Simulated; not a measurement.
# Mn2S2O6, r2SCAN: a self-consistent calculation at fixed positions

Program: an electronic-structure code (development build), plane waves with its own PAW datasets. The cell is a known structure type with other elements put in, at an estimated volume. It was generated, and needn't be a real material.

## Input

Lengths are in Å, energies in eV and positions fractional. Keys for the starting density, mixing and convergence are left out.

```yaml
crystal:
  lattice:
    - [0.0, 5.819307, 0.0]
    - [5.35508, -2.909653, 0.0]
    - [0.0, 0.0, -2.650451]
  atoms:
    - { symbol: Mn, position: [0.5, 0.5, 0.0] }
    - { symbol: Mn, position: [0.0, 0.5, 0.0] }
    - { symbol: S, position: [0.0, 0.0, 0.0] }
    - { symbol: S, position: [0.5, 0.0, 0.5] }
    - { symbol: O, position: [0.702, 0.0, 0.0] }
    - { symbol: O, position: [0.298, 0.0, 0.0] }
    - { symbol: O, position: [0.336, 0.672, 0.5] }
    - { symbol: O, position: [0.664, 0.328, 0.5] }
    - { symbol: O, position: [0.115, 0.23, 0.5] }
    - { symbol: O, position: [0.885, 0.77, 0.5] }
kpoints:
  mp_grid: { grid: [4, 4, 7], shift: [0.0, 0.5, 0.0] }
magnetization:
  spin_polarized: false
scf:
  occupations: { method: gaussian, width: 0.0381 }
  lower_state_search: "off"
hamiltonian:
  pseudopotentials: { kind: paw }
  xc: r2scan
basis:
  ecutwfc: 500
```

## Result

- Free energy: -13010.6680 eV per cell, -1301.0668 eV per atom (its zero depends on the PAW datasets)
- Energy extrapolated to zero smearing: -13010.6655 eV per cell
- Valence electrons: 78
- k-points at the start of the run: 24
- Spin: not polarised

Electrons near each atom are the smooth valence density's integral over a sphere (radii in Å: Mn 1.40, S 1.32, O 0.95). The spheres may overlap, only waves up to 11 Å⁻¹ are summed, and the values aren't ionic charges.

| Atom | Electrons |
|---|---|
| Mn 1 | 14.41 |
| Mn 2 | 14.41 |
| S 3 | 7.17 |
| S 4 | 7.29 |
| O 5 | 6.01 |
| O 6 | 6.01 |
| O 7 | 5.81 |
| O 8 | 5.81 |
| O 9 | 5.81 |
| O 10 | 5.81 |

Long-wave Fourier components of the smooth valence density, as its integral over the cell times exp(-iG·r), in electrons:

| h k l | d, Å | Re | Im |
|---|---|---|---|
| 0 1 0 | 5.355 | -10.5 | 0.00 |
| 1 -1 0 | 5.113 | -0.65 | 0.00 |
| 1 0 0 | 5.113 | -0.65 | 0.00 |
| 1 1 0 | 3.043 | 1.33 | 0.00 |
| 1 -2 0 | 3.043 | 1.33 | 0.00 |
| 2 -1 0 | 2.910 | -5.82 | 0.00 |
| 0 2 0 | 2.678 | 18.8 | 0.00 |
| 0 0 1 | 2.651 | 11.0 | 0.00 |
| 2 -2 0 | 2.557 | 13.1 | 0.00 |
| 2 0 0 | 2.557 | 13.1 | 0.00 |
| 0 1 1 | 2.375 | -7.72 | 0.00 |
| 0 1 -1 | 2.375 | -7.72 | 0.00 |
| 1 0 1 | 2.353 | -1.15 | 0.00 |
| 1 0 -1 | 2.353 | -1.15 | 0.00 |

This state isn't known to be the ground state.
